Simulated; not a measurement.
# TbO2, r2SCAN +U with spin-orbit coupling: a self-consistent calculation at fixed positions

Program: an electronic-structure code (development build), plane waves with its own PAW datasets. The cell is a known structure type with other elements put in, at an estimated volume. It was generated, and needn't be a real material.

## Input

Lengths are in Å, energies in eV and positions fractional. Keys for the starting density, mixing and convergence are left out.

```yaml
crystal:
  lattice:
    - [0.0, 2.6250726, 2.6250726]
    - [2.6250726, 0.0, 2.6250726]
    - [2.6250726, 2.6250726, 0.0]
  atoms:
    - { symbol: Tb, position: [0.0, 0.0, 0.0] }
    - { symbol: O, position: [0.25, 0.25, 0.25] }
    - { symbol: O, position: [0.75, 0.75, 0.75] }
kpoints:
  mp_grid: { grid: [6, 6, 6], shift: [0.0, 0.0, 0.0] }
magnetization:
  noncollinear: true
  spin_orbit: true
scf:
  occupations: { method: fermi_dirac }
hamiltonian:
  pseudopotentials: { kind: paw_fr }
  xc: r2scan
  hubbard:
    projectors: all-electron-ortho-atomic
    sites: [{ species: Tb, l: f, u: 7.23, j: 0.44 }]
basis:
  ecutwfc: 500
```

## Result

- Free energy: -11072.2321 eV per cell, -3690.7440 eV per atom (its zero depends on the PAW datasets)
- Energy extrapolated to zero smearing: -11072.1664 eV per cell
- Valence electrons: 31
- k-points at the start of the run: 112 (the crystal's symmetry wasn't imposed)
- Spin: spinor wavefunctions, with every site's spin moment under 0.01 μB

Electrons near each atom are the smooth valence density's integral over a sphere (radii in Å: Tb 1.40, O 0.95). The spheres may overlap, only waves up to 11 Å⁻¹ are summed, and the values aren't ionic charges.

| Atom | Electrons |
|---|---|
| Tb 1 | 17.03 |
| O 2 | 5.69 |
| O 3 | 5.69 |

Eigenvalues of the Hubbard occupation matrices (spin and orbital together):

- Tb 1 4f: 0.01 0.01 0.01 0.01 0.02 0.02 0.99 0.99 1.00 1.00 1.00 1.00 1.00 1.00

Long-wave Fourier components of the smooth valence density, as its integral over the cell times exp(-iG·r), in electrons:

| h k l | d, Å | Re | Im |
|---|---|---|---|
| 0 0 1 | 3.031 | 11.6 | 0.00 |
| 0 1 0 | 3.031 | 11.7 | 0.00 |
| 1 0 0 | 3.031 | 11.6 | 0.00 |
| 1 1 1 | 3.031 | 11.6 | 0.00 |
| 0 1 1 | 2.625 | 2.10 | 0.00 |
| 1 0 1 | 2.625 | 2.10 | 0.00 |
| 1 1 0 | 2.625 | 2.10 | 0.00 |
| 0 1 -1 | 1.856 | 12.2 | 0.00 |
| 1 0 -1 | 1.856 | 12.2 | 0.00 |
| 1 1 2 | 1.856 | 12.2 | 0.00 |
| 1 2 1 | 1.856 | 12.2 | 0.00 |
| 1 -1 0 | 1.856 | 12.2 | 0.00 |
| 2 1 1 | 1.856 | 12.2 | 0.00 |
| 0 1 2 | 1.583 | 5.14 | 0.00 |

A later search on this cell and these settings reached a lower state, so the state above isn't the ground state. An open f shell has many self-consistent states, and a run often ends in a higher one.
